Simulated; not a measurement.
# Al6Rh4C2, r2SCAN: a self-consistent calculation at fixed positions

Program: an electronic-structure code (development build), plane waves with its own PAW datasets. The cell is a crystal's, with a point defect. It was generated, and needn't be a real material.

## Input

Lengths are in Å, energies in eV and positions fractional. Keys for the starting density, mixing and convergence are left out.

```yaml
crystal:
  lattice:
    - [4.787957, 3.690832, -0.05307]
    - [4.784879, -3.686836, -0.011932]
    - [0.032826, 0.026977, -4.835869]
  atoms:
    - { symbol: Al, position: [0.467918, 0.913277, 0.775323] }
    - { symbol: Al, position: [0.520685, 0.087263, 0.251449] }
    - { symbol: Al, position: [0.901398, 0.444393, 0.260749] }
    - { symbol: Al, position: [0.076682, 0.539482, 0.765685] }
    - { symbol: Rh, position: [0.203837, 0.186217, 0.990438] }
    - { symbol: Rh, position: [0.794548, 0.801602, 0.499714] }
    - { symbol: Rh, position: [0.802424, 0.792691, 0.008874] }
    - { symbol: Rh, position: [0.192, 0.192749, 0.495094] }
    - { symbol: Al, position: [0.060808, 0.930604, 0.741947] }
    - { symbol: C, position: [0.943354, 0.037908, 0.225726] }
    - { symbol: Al, position: [0.668425, 0.360887, 0.759551] }
    - { symbol: C, position: [0.317326, 0.658009, 0.249142] }
kpoints:
  mp_grid: { grid: [3, 3, 4], shift: [0.5, 0.5, 0.5] }
magnetization:
  spin_polarized: false
scf:
  occupations: { method: fermi_dirac, width: 0.0926 }
  lower_state_search: "off"
hamiltonian:
  pseudopotentials: { kind: paw }
  xc: r2scan
basis:
  ecutwfc: 500
```

## Result

- Free energy: -29396.8800 eV per cell, -2449.7400 eV per atom (its zero depends on the PAW datasets)
- Energy extrapolated to zero smearing: -29396.7986 eV per cell
- Valence electrons: 94
- k-points at the start of the run: 18
- Spin: not polarised

Electrons near each atom are the smooth valence density's integral over a sphere (radii in Å: Al 1.40, Rh 1.40, C 1.06). The spheres may overlap, only waves up to 11 Å⁻¹ are summed, and the values aren't ionic charges.

| Atom | Electrons |
|---|---|
| Al 1 | 3.03 |
| Al 2 | 2.87 |
| Al 3 | 2.70 |
| Al 4 | 2.91 |
| Rh 5 | 17.16 |
| Rh 6 | 17.07 |
| Rh 7 | 17.17 |
| Rh 8 | 17.08 |
| Al 9 | 3.19 |
| C 10 | 3.51 |
| Al 11 | 1.70 |
| C 12 | 2.98 |

Long-wave Fourier components of the smooth valence density, as its integral over the cell times exp(-iG·r), in electrons:

| h k l | d, Å | Re | Im |
|---|---|---|---|
| 1 0 0 | 5.845 | 20.7 | -0.74 |
| 0 1 0 | 5.841 | 21.5 | 2.10 |
| 0 0 1 | 4.835 | 0.75 | -3.58 |
| 1 1 0 | 4.786 | -39.8 | -2.06 |
| 1 0 1 | 3.757 | 0.29 | -1.31 |
| 0 1 -1 | 3.726 | -1.09 | 1.18 |
| 0 1 1 | 3.724 | 1.53 | -0.41 |
| 1 0 -1 | 3.695 | -0.51 | 0.49 |
| 1 -1 0 | 3.689 | 47.1 | 0.52 |
| 1 1 1 | 3.425 | 1.20 | -3.15 |
| 1 1 -1 | 3.379 | -1.18 | 3.74 |
| 1 -1 1 | 2.949 | 3.38 | -2.90 |
| 2 1 0 | 2.929 | -32.5 | -3.04 |
| 1 2 0 | 2.928 | -34.3 | -2.02 |

This state isn't known to be the ground state.
